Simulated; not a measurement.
# Sm2Co2AlC, PBE: a self-consistent calculation at fixed positions

Program: an electronic-structure code (development build), plane waves with its own PAW datasets. The cell is disordered. It was generated, and needn't be a real material.

## Input

Lengths are in Å, energies in eV and positions fractional. Keys for the starting density, mixing and convergence are left out.

```yaml
crystal:
  lattice:
    - [4.510837, -0.799754, -1.020554]
    - [0.442766, 4.207476, -0.189812]
    - [-0.303757, -0.316446, 5.725112]
  atoms:
    - { symbol: Sm, position: [0.039755, 0.940807, 0.131522] }
    - { symbol: Sm, position: [0.469174, 0.440913, 0.976423] }
    - { symbol: Co, position: [0.621884, 0.884165, 0.401701] }
    - { symbol: Co, position: [0.281415, 0.884062, 0.64799] }
    - { symbol: Al, position: [0.938412, 0.470911, 0.412167] }
    - { symbol: C, position: [0.646743, 0.332263, 0.602847] }
kpoints:
  mp_grid: { grid: [4, 4, 3], shift: [0.0, 0.5, 0.5] }
magnetization:
  spin_polarized: false
scf:
  occupations: { method: fermi_dirac }
  lower_state_search: "off"
hamiltonian:
  pseudopotentials: { kind: paw }
  xc: pbe
basis:
  ecutwfc: 420
```

## Result

- Free energy: -27517.5036 eV per cell, -4586.2506 eV per atom (its zero depends on the PAW datasets)
- Energy extrapolated to zero smearing: -27516.8087 eV per cell
- Valence electrons: 73
- k-points at the start of the run: 24
- Spin: not polarised

Electrons near each atom are the smooth valence density's integral over a sphere (radii in Å: Sm 1.40, Co 1.39, Al 1.40, C 1.06). The spheres may overlap, only waves up to 11 Å⁻¹ are summed, and the values aren't ionic charges.

| Atom | Electrons |
|---|---|
| Sm 1 | 13.91 |
| Sm 2 | 13.88 |
| Co 3 | 16.77 |
| Co 4 | 16.56 |
| Al 5 | 2.55 |
| C 6 | 3.40 |

Long-wave Fourier components of the smooth valence density, as its integral over the cell times exp(-iG·r), in electrons:

| h k l | d, Å | Re | Im |
|---|---|---|---|
| 0 0 1 | 5.504 | -4.65 | -3.13 |
| 1 0 0 | 4.516 | -14.2 | -6.30 |
| 0 1 0 | 4.195 | 18.7 | 16.4 |
| 1 0 -1 | 4.062 | -7.16 | 1.55 |
| 0 1 -1 | 3.557 | -18.0 | -5.56 |
| 1 -1 0 | 3.221 | 3.45 | -4.36 |
| 0 1 1 | 3.152 | -12.4 | -17.2 |
| 1 0 1 | 3.109 | 19.7 | -10.2 |
| 1 1 0 | 2.945 | 11.4 | -4.72 |
| 1 1 -1 | 2.935 | 8.99 | 2.32 |
| 1 -1 -1 | 2.902 | 9.47 | 2.81 |
| 0 0 2 | 2.752 | 7.85 | -7.52 |
| 1 0 -2 | 2.690 | 8.65 | 19.2 |
| 1 -1 1 | 2.672 | 29.4 | -19.0 |

This state isn't known to be the ground state.
